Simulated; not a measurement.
# Ru3Nb3, r2SCAN: a self-consistent calculation at fixed positions

Program: an electronic-structure code (development build), plane waves with its own PAW datasets. The cell is a slab in vacuum. It was generated, and needn't be a real material.

## Input

Lengths are in Å, energies in eV and positions fractional. Keys for the starting density, mixing and convergence are left out.

```yaml
crystal:
  lattice:
    - [4.50163, 0.0, 0.0]
    - [-0.01819, 3.129375, 0.0]
    - [0.0, 0.0, 21.54992425]
  atoms:
    - { symbol: Ru, position: [0.222887, 0.49548, 0.39443294], spin: 2.0 }
    - { symbol: Ru, position: [0.735959, 0.518433, 0.49826395], spin: 2.0 }
    - { symbol: Ru, position: [0.2218, 0.507504, 0.60556706], spin: 2.0 }
    - { symbol: Nb, position: [0.745015, 0.998256, 0.39651218], spin: 1.0 }
    - { symbol: Nb, position: [0.204313, 0.016198, 0.49480778], spin: 1.0 }
    - { symbol: Nb, position: [0.73116, 0.026261, 0.59786023], spin: 1.0 }
kpoints:
  mp_grid: { grid: [4, 6, 1], shift: [0.0, 0.0, 0.0] }
magnetization:
  spin_polarized: true
scf:
  occupations: { method: fermi_dirac }
hamiltonian:
  pseudopotentials: { kind: paw }
  xc: r2scan
efield:
  axis: 3
  dipole_correction: true
  amplitude: -0.008
basis:
  ecutwfc: 500
```

## Result

- Free energy: -31359.9746 eV per cell, -5226.6624 eV per atom (its zero depends on the PAW datasets)
- Energy extrapolated to zero smearing: -31359.8727 eV per cell
- Valence electrons: 87
- k-points at the start of the run: 14
- Spin: collinear, with every site's spin moment under 0.01 μB

Electrons near each atom are the smooth valence density's integral over a sphere (radii in Å: Ru 1.40, Nb 1.40). The spheres may overlap, only waves up to 11 Å⁻¹ are summed, and the values aren't ionic charges.

| Atom | Electrons |
|---|---|
| Ru 1 | 15.21 |
| Ru 2 | 15.44 |
| Ru 3 | 15.08 |
| Nb 4 | 11.31 |
| Nb 5 | 11.45 |
| Nb 6 | 11.30 |

Long-wave Fourier components of the smooth valence density, as its integral over the cell times exp(-iG·r), in electrons:

| h k l | d, Å | Re | Im |
|---|---|---|---|
| 0 0 1 | 21.550 | -74.2 | -0.95 |
| 0 0 2 | 10.775 | 42.3 | 1.39 |
| 0 0 3 | 7.183 | -6.80 | -1.21 |
| 0 0 4 | 5.388 | -16.9 | 0.75 |
| 1 0 0 | 4.502 | 4.59 | -2.72 |
| 1 0 1 | 4.406 | -3.75 | 0.53 |
| 1 0 -1 | 4.406 | -4.00 | 1.49 |
| 0 0 5 | 4.310 | 21.4 | -0.54 |
| 1 0 2 | 4.154 | 2.17 | 3.95 |
| 1 0 -2 | 4.154 | 2.03 | 2.36 |
| 1 0 3 | 3.814 | -0.76 | -8.33 |
| 1 0 -3 | 3.814 | 0.52 | -6.61 |
| 0 0 6 | 3.592 | -8.98 | 0.92 |
| 1 0 4 | 3.454 | 0.18 | 10.3 |

This state isn't known to be the ground state.
